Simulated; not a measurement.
# Sr, a composed functional: a self-consistent calculation at fixed positions

Program: an electronic-structure code (development build), plane waves with its own PAW datasets. The system is an isolated atom, molecule or cluster in a periodic box.

## Input

Lengths are in Å, energies in eV and positions fractional. Keys for the starting density, mixing and convergence are left out.

```yaml
crystal:
  lattice:
    - [11.832659, 0.0, 0.0]
    - [0.0, 9.777541, 0.0]
    - [0.0, 0.0, 9.95313]
  atoms:
    - { symbol: Sr, position: [0.839447, 0.953339, 0.983019] }
kpoints:
  mp_grid: { grid: [1, 1, 1], shift: [0.0, 0.0, 0.0] }
magnetization:
  spin_polarized: false
scf:
  occupations: { method: fermi_dirac }
  lower_state_search: "off"
hamiltonian:
  pseudopotentials: { kind: paw }
  xc: { exchange: r2scan, correlation: pbe }
basis:
  ecutwfc: 500
```

## Result

- Free energy: -3552.7599 eV per cell, -3552.7599 eV per atom (its zero depends on the PAW datasets)
- Energy extrapolated to zero smearing: -3552.7599 eV per cell
- Valence electrons: 10
- k-points at the start of the run: 1
- Spin: not polarised

Electrons near each atom are the smooth valence density's integral over a sphere (radii in Å: Sr 1.40). The spheres may overlap, only waves up to 11 Å⁻¹ are summed, and the values aren't ionic charges.

| Atom | Electrons |
|---|---|
| Sr 1 | 7.85 |

Long-wave Fourier components of the smooth valence density, as its integral over the cell times exp(-iG·r), in electrons:

| h k l | d, Å | Re | Im |
|---|---|---|---|
| 1 0 0 | 11.833 | 4.91 | 7.79 |
| 0 0 1 | 9.953 | 8.85 | 0.95 |
| 0 1 0 | 9.777 | 8.48 | 2.56 |
| 1 0 1 | 7.617 | 3.65 | 7.45 |
| 1 0 -1 | 7.617 | 5.14 | 6.51 |
| 1 1 0 | 7.537 | 2.19 | 7.97 |
| 1 -1 0 | 7.537 | 6.24 | 5.42 |
| 0 1 1 | 6.975 | 7.39 | 3.13 |
| 0 1 -1 | 6.975 | 7.89 | 1.49 |
| 1 1 1 | 6.009 | 1.22 | 7.46 |
| 1 1 -1 | 6.009 | 2.77 | 7.03 |
| 1 -1 1 | 6.009 | 5.14 | 5.54 |
| 1 -1 -1 | 6.009 | 6.20 | 4.32 |
| 2 0 0 | 5.916 | -3.26 | 6.79 |

This state isn't known to be the ground state.
